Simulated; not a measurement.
# Cl2H2Ca2, HSE06: a self-consistent calculation at fixed positions

Program: an electronic-structure code (development build), plane waves with its own PAW datasets. The cell matches entry 1534948 of the Crystallography Open Database, at 0.995 times its volume per atom.

## Input

Lengths are in Å, energies in eV and positions fractional. Keys for the starting density, mixing and convergence are left out.

```yaml
crystal:
  lattice:
    - [3.838018, 0.0, 0.0]
    - [0.0, 3.838018, 0.0]
    - [0.0, 0.0, 6.82636]
  atoms:
    - { symbol: Cl, position: [0.25, 0.25, 0.6495] }
    - { symbol: Cl, position: [0.75, 0.75, 0.3505] }
    - { symbol: H, position: [0.75, 0.25, 0.0] }
    - { symbol: H, position: [0.25, 0.75, 0.0] }
    - { symbol: Ca, position: [0.25, 0.25, 0.1949] }
    - { symbol: Ca, position: [0.75, 0.75, 0.8051] }
kpoints:
  mp_grid: { grid: [3, 3, 2], shift: [0, 0, 0] }
magnetization:
  spin_polarized: false
scf:
  occupations: { method: fermi_dirac }
hamiltonian:
  pseudopotentials: { kind: paw }
  xc: hse06
basis:
  ecutwfc: 420
```

## Result

The hybrid ran on the mesh above. Its free energy and density were then corrected to a 5×5×3 mesh, by adding the change that a PBE run showed between the two meshes.

- Free energy: -5836.8687 eV per cell, -972.8114 eV per atom (its zero depends on the PAW datasets)
- Valence electrons: 36
- k-points at the start of the run: 6
- Spin: not polarised

Electrons near each atom are the smooth valence density's integral over a sphere (radii in Å: Cl 1.28, H 0.66, Ca 1.40). The spheres may overlap, only waves up to 11 Å⁻¹ are summed, and the values aren't ionic charges.

| Atom | Electrons |
|---|---|
| Cl 1 | 6.28 |
| Cl 2 | 6.28 |
| H 3 | 0.67 |
| H 4 | 0.67 |
| Ca 5 | 8.37 |
| Ca 6 | 8.37 |

Long-wave Fourier components of the smooth valence density, as its integral over the cell times exp(-iG·r), in electrons:

| h k l | d, Å | Re | Im |
|---|---|---|---|
| 0 0 1 | 6.826 | 0.57 | 0.00 |
| 0 0 2 | 3.413 | -10.2 | 0.00 |
| 0 1 1 | 3.345 | -4.82 | 0.00 |
| 0 1 -1 | 3.345 | 4.82 | 0.00 |
| 1 0 1 | 3.345 | -4.82 | 0.00 |
| 1 0 -1 | 3.345 | 4.82 | 0.00 |
| 1 1 0 | 2.714 | -14.8 | 0.00 |
| 1 -1 0 | 2.714 | 14.8 | 0.00 |
| 0 1 2 | 2.550 | -11.3 | 0.00 |
| 0 1 -2 | 2.550 | 11.3 | 0.00 |
| 1 0 2 | 2.550 | -11.3 | 0.00 |
| 1 0 -2 | 2.550 | 11.3 | 0.00 |
| 1 1 1 | 2.522 | 1.27 | 0.00 |
| 1 1 -1 | 2.522 | 1.27 | 0.00 |

This state isn't known to be the ground state.
